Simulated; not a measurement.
# Br2ZrTeO6, r2SCAN: a self-consistent calculation at fixed positions

Program: an electronic-structure code (development build), plane waves with its own PAW datasets. The cell is a known structure type with other elements put in, at an estimated volume. It was generated, and needn't be a real material.

## Input

Lengths are in Å, energies in eV and positions fractional. Keys for the starting density, mixing and convergence are left out.

```yaml
crystal:
  lattice:
    - [5.647057, 0.0, 0.0]
    - [-2.823528, 4.890502, 0.0]
    - [-2.823528, 1.630167, 5.039627]
  atoms:
    - { symbol: Br, position: [0.29, 0.71, 0.87] }
    - { symbol: Br, position: [0.76, 0.24, 0.28] }
    - { symbol: Zr, position: [0.993, 0.007, 0.979] }
    - { symbol: Te, position: [0.5, 0.5, 0.5] }
    - { symbol: O, position: [0.126, 0.278, 0.231] }
    - { symbol: O, position: [0.722, 0.617, 0.231] }
    - { symbol: O, position: [0.383, 0.874, 0.231] }
    - { symbol: O, position: [0.228, 0.386, 0.728] }
    - { symbol: O, position: [0.614, 0.114, 0.728] }
    - { symbol: O, position: [0.886, 0.772, 0.728] }
kpoints:
  mp_grid: { grid: [4, 4, 4], shift: [0.0, 0.0, 0.5] }
magnetization:
  spin_polarized: false
scf:
  occupations: { method: fermi_dirac }
  lower_state_search: "off"
hamiltonian:
  pseudopotentials: { kind: paw }
  xc: r2scan
basis:
  ecutwfc: 500
```

## Result

- Free energy: -20176.7449 eV per cell, -2017.6745 eV per atom (its zero depends on the PAW datasets)
- Energy extrapolated to zero smearing: -20176.6319 eV per cell
- Valence electrons: 78
- k-points at the start of the run: 12
- Spin: not polarised

Electrons near each atom are the smooth valence density's integral over a sphere (radii in Å: Br 1.40, Zr 1.40, Te 1.40, O 0.95). The spheres may overlap, only waves up to 11 Å⁻¹ are summed, and the values aren't ionic charges.

| Atom | Electrons |
|---|---|
| Br 1 | 6.01 |
| Br 2 | 6.05 |
| Zr 3 | 9.90 |
| Te 4 | 13.95 |
| O 5 | 5.62 |
| O 6 | 5.62 |
| O 7 | 5.62 |
| O 8 | 5.63 |
| O 9 | 5.63 |
| O 10 | 5.63 |

Long-wave Fourier components of the smooth valence density, as its integral over the cell times exp(-iG·r), in electrons:

| h k l | d, Å | Re | Im |
|---|---|---|---|
| 0 0 1 | 5.040 | -1.79 | 0.01 |
| 1 0 0 | 4.653 | -5.03 | 0.12 |
| 0 1 0 | 4.653 | -5.03 | -0.12 |
| 1 -1 -1 | 4.653 | -5.03 | -0.12 |
| 1 0 -1 | 4.106 | 14.6 | -5.44 |
| 1 -1 0 | 4.106 | 14.6 | 5.44 |
| 0 1 1 | 4.106 | 14.6 | 5.44 |
| 1 0 1 | 2.991 | 15.3 | -0.68 |
| 0 1 -1 | 2.991 | 15.3 | 0.68 |
| 1 -1 -2 | 2.991 | 15.3 | 0.68 |
| 2 -1 -1 | 2.824 | 7.01 | -0.34 |
| 1 1 0 | 2.824 | 7.01 | 0.34 |
| 1 -2 -1 | 2.824 | 7.01 | 0.34 |
| 1 0 -2 | 2.572 | -4.22 | -2.01 |

This state isn't known to be the ground state.
